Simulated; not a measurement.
# TbMn3C, PBE: a self-consistent calculation at fixed positions

Program: an electronic-structure code (development build), plane waves with its own PAW datasets. The cell is a known structure type with other elements put in, then strained and with its atoms displaced. It was generated, and needn't be a real material.

## Input

Lengths are in Å, energies in eV and positions fractional. Keys for the starting density, mixing and convergence are left out.

```yaml
crystal:
  lattice:
    - [4.004981, 0.004847, -0.000603]
    - [0.004847, 3.98798, -0.015582]
    - [-0.000603, -0.015582, 4.009077]
  atoms:
    - { symbol: Tb, position: [0.000243, 0.013601, 0.004485] }
    - { symbol: Mn, position: [0.985406, 0.485285, 0.515024] }
    - { symbol: Mn, position: [0.516874, 0.005974, 0.506402] }
    - { symbol: Mn, position: [0.494855, 0.503454, 0.011156] }
    - { symbol: C, position: [0.518157, 0.483494, 0.511175] }
kpoints:
  mp_grid: { grid: [5, 5, 5], shift: [0.5, 0.0, 0.0] }
magnetization:
  spin_polarized: false
scf:
  occupations: { method: fermi_dirac }
  lower_state_search: "off"
hamiltonian:
  pseudopotentials: { kind: paw }
  xc: pbe
basis:
  ecutwfc: 420
```

## Result

- Free energy: -21885.5136 eV per cell, -4377.1027 eV per atom (its zero depends on the PAW datasets)
- Energy extrapolated to zero smearing: -21885.1236 eV per cell
- Valence electrons: 68
- k-points at the start of the run: 63
- Spin: not polarised

Electrons near each atom are the smooth valence density's integral over a sphere (radii in Å: Tb 1.40, Mn 1.40, C 1.06). The spheres may overlap, only waves up to 11 Å⁻¹ are summed, and the values aren't ionic charges.

| Atom | Electrons |
|---|---|
| Tb 1 | 17.20 |
| Mn 2 | 15.02 |
| Mn 3 | 15.00 |
| Mn 4 | 14.94 |
| C 5 | 4.10 |

Long-wave Fourier components of the smooth valence density, as its integral over the cell times exp(-iG·r), in electrons:

| h k l | d, Å | Re | Im |
|---|---|---|---|
| 0 0 1 | 4.009 | -0.89 | 0.59 |
| 1 0 0 | 4.005 | -0.88 | 2.34 |
| 0 1 0 | 3.988 | -0.91 | -2.83 |
| 0 1 -1 | 2.838 | 3.02 | 1.12 |
| 1 0 -1 | 2.834 | 3.43 | -3.39 |
| 1 0 1 | 2.833 | 3.09 | -1.82 |
| 1 1 0 | 2.829 | 3.46 | -1.29 |
| 1 -1 0 | 2.822 | 3.13 | 1.67 |
| 0 1 1 | 2.816 | 3.20 | 0.52 |
| 1 1 -1 | 2.318 | 32.8 | 1.54 |
| 1 -1 1 | 2.314 | 33.1 | -0.88 |
| 1 1 1 | 2.305 | 32.8 | -2.20 |
| 1 -1 -1 | 2.302 | 32.9 | 2.90 |
| 0 0 2 | 2.005 | 31.0 | -3.65 |

This state isn't known to be the ground state.
